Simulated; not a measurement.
# Li2Ti4O8, PBE: a self-consistent calculation at fixed positions

Program: an electronic-structure code (development build), plane waves with its own PAW datasets. The cell is strained, with displaced atoms. It was generated, and needn't be a real material.

## Input

Lengths are in Å, energies in eV and positions fractional. Keys for the starting density, mixing and convergence are left out.

```yaml
crystal:
  lattice:
    - [-0.054829, 4.129119, 3.927072]
    - [4.082341, 0.033944, 3.8383]
    - [4.222173, 4.180179, -0.105888]
  atoms:
    - { symbol: Li, position: [0.010915, 0.003621, 0.013532] }
    - { symbol: Li, position: [0.240055, 0.243445, 0.251244] }
    - { symbol: Ti, position: [0.602707, 0.658795, 0.631535] }
    - { symbol: Ti, position: [0.138543, 0.632116, 0.613094] }
    - { symbol: Ti, position: [0.621179, 0.636619, 0.106372] }
    - { symbol: Ti, position: [0.621912, 0.105906, 0.633233] }
    - { symbol: O, position: [0.367626, 0.421852, 0.361592] }
    - { symbol: O, position: [0.419076, 0.848269, 0.868045] }
    - { symbol: O, position: [0.365459, 0.368144, 0.860679] }
    - { symbol: O, position: [0.886882, 0.392996, 0.854802] }
    - { symbol: O, position: [0.818535, 0.384722, 0.411412] }
    - { symbol: O, position: [0.847153, 0.84864, 0.850476] }
    - { symbol: O, position: [0.36088, 0.84513, 0.388016] }
    - { symbol: O, position: [0.831025, 0.871219, 0.439392] }
kpoints:
  mp_grid: { grid: [4, 4, 4], shift: [0.0, 0.5, 0.5] }
magnetization:
  spin_polarized: false
scf:
  occupations: { method: fermi_dirac }
  lower_state_search: "off"
hamiltonian:
  pseudopotentials: { kind: paw }
  xc: pbe
basis:
  ecutwfc: 420
```

## Result

- Free energy: -14963.3192 eV per cell, -1068.8085 eV per atom (its zero depends on the PAW datasets)
- Energy extrapolated to zero smearing: -14963.2389 eV per cell
- Valence electrons: 102
- k-points at the start of the run: 32
- Spin: not polarised

Electrons near each atom are the smooth valence density's integral over a sphere (radii in Å: Li 1.40, Ti 1.40, O 0.95). The spheres may overlap, only waves up to 11 Å⁻¹ are summed, and the values aren't ionic charges.

| Atom | Electrons |
|---|---|
| Li 1 | 3.53 |
| Li 2 | 3.92 |
| Ti 3 | 12.60 |
| Ti 4 | 12.78 |
| Ti 5 | 12.68 |
| Ti 6 | 12.95 |
| O 7 | 5.81 |
| O 8 | 5.99 |
| O 9 | 5.76 |
| O 10 | 5.77 |
| O 11 | 5.77 |
| O 12 | 5.95 |
| O 13 | 5.89 |
| O 14 | 5.96 |

Long-wave Fourier components of the smooth valence density, as its integral over the cell times exp(-iG·r), in electrons:

| h k l | d, Å | Re | Im |
|---|---|---|---|
| 0 0 1 | 4.825 | -13.8 | 16.1 |
| 1 0 0 | 4.748 | -16.0 | 11.8 |
| 1 1 1 | 4.658 | -14.3 | -18.2 |
| 0 1 0 | 4.610 | -11.5 | 17.1 |
| 0 1 1 | 4.175 | -3.79 | -0.33 |
| 1 0 1 | 4.137 | -3.77 | -0.58 |
| 1 1 0 | 3.932 | -2.31 | -0.75 |
| 1 1 2 | 2.969 | 5.46 | -1.60 |
| 1 0 -1 | 2.934 | 5.53 | -0.19 |
| 1 -1 0 | 2.909 | 3.66 | 7.30 |
| 0 1 -1 | 2.855 | 4.00 | -3.80 |
| 2 1 1 | 2.845 | 4.78 | 2.03 |
| 1 2 1 | 2.796 | 5.60 | -0.56 |
| 0 1 2 | 2.552 | 10.4 | 8.35 |

This state isn't known to be the ground state.
